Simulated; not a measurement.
# Gd4C4B3, a composed functional: a self-consistent calculation at fixed positions

Program: an electronic-structure code (development build), plane waves with its own PAW datasets. The cell matches entry 4321692 of the Crystallography Open Database, at 0.962 times its volume per atom.

## Input

Lengths are in Å, energies in eV and positions fractional. Keys for the starting density, mixing and convergence are left out.

```yaml
crystal:
  lattice:
    - [3.58967349, 0.0, 0.0]
    - [-0.01518974, 3.62616242, 0.0]
    - [-1.37875243, -0.68719004, 11.59390514]
  atoms:
    - { symbol: Gd, position: [0.198, 0.9717, 0.34983] }
    - { symbol: Gd, position: [0.802, 0.0283, 0.65017] }
    - { symbol: Gd, position: [0.6124, 0.4354, 0.13729] }
    - { symbol: Gd, position: [0.3876, 0.5646, 0.86271] }
    - { symbol: C, position: [0.123, 0.927, 0.1202] }
    - { symbol: C, position: [0.877, 0.073, 0.8798] }
    - { symbol: C, position: [0.697, 0.464, 0.3317] }
    - { symbol: C, position: [0.303, 0.536, 0.6683] }
    - { symbol: B, position: [0.0, 0.0, 0.0] }
    - { symbol: B, position: [0.74, 0.477, 0.455] }
    - { symbol: B, position: [0.26, 0.523, 0.545] }
kpoints:
  mp_grid: { grid: [5, 5, 2], shift: [0.0, 0.5, 0.0] }
magnetization:
  spin_polarized: false
scf:
  occupations: { method: fermi_dirac }
  lower_state_search: "off"
hamiltonian:
  pseudopotentials: { kind: paw }
  xc: { exchange: { b88: 0.84, pbe: 0.16 }, correlation: lyp }
basis:
  ecutwfc: 420
```

## Result

- Free energy: -38847.2815 eV per cell, -3531.5710 eV per atom (its zero depends on the PAW datasets)
- Energy extrapolated to zero smearing: -38846.4722 eV per cell
- Valence electrons: 97
- k-points at the start of the run: 26
- Spin: not polarised

Electrons near each atom are the smooth valence density's integral over a sphere (radii in Å: Gd 1.40, C 1.06, B 1.15). The spheres may overlap, only waves up to 11 Å⁻¹ are summed, and the values aren't ionic charges.

| Atom | Electrons |
|---|---|
| Gd 1 | 15.94 |
| Gd 2 | 15.94 |
| Gd 3 | 16.05 |
| Gd 4 | 16.05 |
| C 5 | 3.98 |
| C 6 | 3.98 |
| C 7 | 4.12 |
| C 8 | 4.12 |
| B 9 | 3.72 |
| B 10 | 3.29 |
| B 11 | 3.29 |

Long-wave Fourier components of the smooth valence density, as the integral over the cell of the density times exp(-iG·r), in electrons:

| h k l | d, Å | Re | Im |
|---|---|---|---|
| 0 0 1 | 11.594 | 1.39 | 0.00 |
| 0 0 2 | 5.797 | -10.9 | 0.00 |
| 0 0 3 | 3.865 | 3.98 | 0.00 |
| 0 1 0 | 3.620 | -0.66 | 0.00 |
| 1 0 0 | 3.564 | -6.81 | 0.00 |
| 1 0 -1 | 3.526 | -6.89 | 0.00 |
| 0 1 -1 | 3.515 | -13.2 | 0.00 |
| 0 1 1 | 3.399 | -19.4 | 0.00 |
| 1 0 1 | 3.299 | -13.5 | 0.00 |
| 1 0 -2 | 3.211 | -21.7 | 0.00 |
| 0 1 -2 | 3.155 | 7.07 | 0.00 |
| 0 1 2 | 2.992 | -9.92 | 0.00 |
| 0 0 4 | 2.898 | -40.5 | 0.00 |
| 1 0 2 | 2.888 | 25.4 | 0.00 |

This state isn't known to be the ground state. Spin polarisation was switched off, and a magnetic state may lie much lower.
